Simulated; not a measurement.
# P6Zr, PBE: a self-consistent calculation at fixed positions

Program: an electronic-structure code (development build), plane waves with its own PAW datasets. The system is an isolated atom, molecule or cluster in a periodic box.

## Input

Lengths are in Å, energies in eV and positions fractional. Keys for the starting density, mixing and convergence are left out.

```yaml
crystal:
  lattice:
    - [14.899625, 0.0, 0.0]
    - [0.0, 15.608218, 0.0]
    - [0.0, 0.0, 14.884223]
  atoms:
    - { symbol: P, position: [0.591221339, 0.450217231, 0.631893374] }
    - { symbol: P, position: [0.433114122, 0.351031829, 0.479071491] }
    - { symbol: P, position: [0.36772611, 0.53840086, 0.602684991] }
    - { symbol: P, position: [0.63227389, 0.463869529, 0.39965979] }
    - { symbol: P, position: [0.564930414, 0.648968171, 0.51975553] }
    - { symbol: P, position: [0.413005541, 0.551082211, 0.368106626] }
    - { symbol: Zr, position: [0.506758455, 0.495520855, 0.49588607] }
kpoints:
  mp_grid: { grid: [1, 1, 1], shift: [0.0, 0.0, 0.0] }
magnetization:
  spin_polarized: false
scf:
  occupations: { method: fermi_dirac }
  lower_state_search: "off"
hamiltonian:
  pseudopotentials: { kind: paw }
  xc: pbe
basis:
  ecutwfc: 420
```

## Result

- Free energy: -8704.8093 eV per cell, -1243.5442 eV per atom (its zero depends on the PAW datasets)
- Energy extrapolated to zero smearing: -8704.5789 eV per cell
- Valence electrons: 42
- k-points at the start of the run: 1
- Spin: not polarised

Electrons near each atom are the smooth valence density's integral over a sphere (radii in Å: P 1.39, Zr 1.40). The spheres may overlap, only waves up to 11 Å⁻¹ are summed, and the values aren't ionic charges.

| Atom | Electrons |
|---|---|
| P 1 | 3.93 |
| P 2 | 3.92 |
| P 3 | 3.82 |
| P 4 | 4.01 |
| P 5 | 3.88 |
| P 6 | 3.91 |
| Zr 7 | 10.40 |

Long-wave Fourier components of the smooth valence density, as its integral over the cell times exp(-iG·r), in electrons:

| h k l | d, Å | Re | Im |
|---|---|---|---|
| 0 1 0 | 15.608 | -35.8 | -0.24 |
| 1 0 0 | 14.900 | -34.9 | 0.56 |
| 0 0 1 | 14.884 | -35.2 | -0.29 |
| 1 1 0 | 10.777 | 29.7 | -0.36 |
| 1 -1 0 | 10.777 | 29.5 | -0.80 |
| 0 1 1 | 10.772 | 29.6 | 0.54 |
| 0 1 -1 | 10.772 | 29.8 | -0.01 |
| 1 0 1 | 10.530 | 29.7 | -0.20 |
| 1 0 -1 | 10.530 | 29.7 | -0.87 |
| 1 1 1 | 8.729 | -24.7 | 0.06 |
| 1 1 -1 | 8.729 | -24.1 | 0.56 |
| 1 -1 1 | 8.729 | -25.8 | 0.42 |
| 1 -1 -1 | 8.729 | -25.4 | 1.15 |
| 0 2 0 | 7.804 | 22.5 | 0.46 |

This state isn't known to be the ground state.
